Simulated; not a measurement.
# AgBr, PBE: a self-consistent calculation at fixed positions

Program: an electronic-structure code (development build), plane waves with its own PAW datasets. The cell is a known structure type with other elements put in, at an estimated volume. It was generated, and needn't be a real material.

## Input

Lengths are in Å, energies in eV and positions fractional. Keys for the starting density, mixing and convergence are left out.

```yaml
crystal:
  lattice:
    - [0.0, 2.847029, 2.847029]
    - [2.847029, 0.0, 2.847029]
    - [2.847029, 2.847029, 0.0]
  atoms:
    - { symbol: Ag, position: [0.0, 0.0, 0.0] }
    - { symbol: Br, position: [0.5, 0.5, 0.5] }
kpoints:
  mp_grid: { grid: [6, 6, 6], shift: [0.0, 0.0, 0.0] }
magnetization:
  spin_polarized: false
scf:
  occupations: { method: fermi_dirac, width: 0.0583 }
  lower_state_search: "off"
hamiltonian:
  pseudopotentials: { kind: paw }
  xc: pbe
basis:
  ecutwfc: 420
```

## Result

- Free energy: -10374.3265 eV per cell, -5187.1633 eV per atom (its zero depends on the PAW datasets)
- Energy extrapolated to zero smearing: -10374.3265 eV per cell
- Valence electrons: 26
- k-points at the start of the run: 16
- Spin: not polarised

Electrons near each atom are the smooth valence density's integral over a sphere (radii in Å: Ag 1.40, Br 1.40). The spheres may overlap, only waves up to 11 Å⁻¹ are summed, and the values aren't ionic charges.

| Atom | Electrons |
|---|---|
| Ag 1 | 17.90 |
| Br 2 | 6.10 |

Long-wave Fourier components of the smooth valence density, as its integral over the cell times exp(-iG·r), in electrons:

| h k l | d, Å | Re | Im |
|---|---|---|---|
| 0 0 1 | 3.288 | 10.1 | 0.00 |
| 0 1 0 | 3.288 | 10.1 | 0.00 |
| 1 0 0 | 3.288 | 10.1 | 0.00 |
| 1 1 1 | 3.288 | 10.1 | 0.00 |
| 0 1 1 | 2.847 | 14.7 | 0.00 |
| 1 0 1 | 2.847 | 14.7 | 0.00 |
| 1 1 0 | 2.847 | 14.7 | 0.00 |
| 0 1 -1 | 2.013 | 9.31 | 0.00 |
| 1 0 -1 | 2.013 | 9.31 | 0.00 |
| 1 1 2 | 2.013 | 9.31 | 0.00 |
| 1 2 1 | 2.013 | 9.31 | 0.00 |
| 1 -1 0 | 2.013 | 9.31 | 0.00 |
| 2 1 1 | 2.013 | 9.31 | 0.00 |
| 0 1 2 | 1.717 | 6.48 | 0.00 |

This state isn't known to be the ground state.
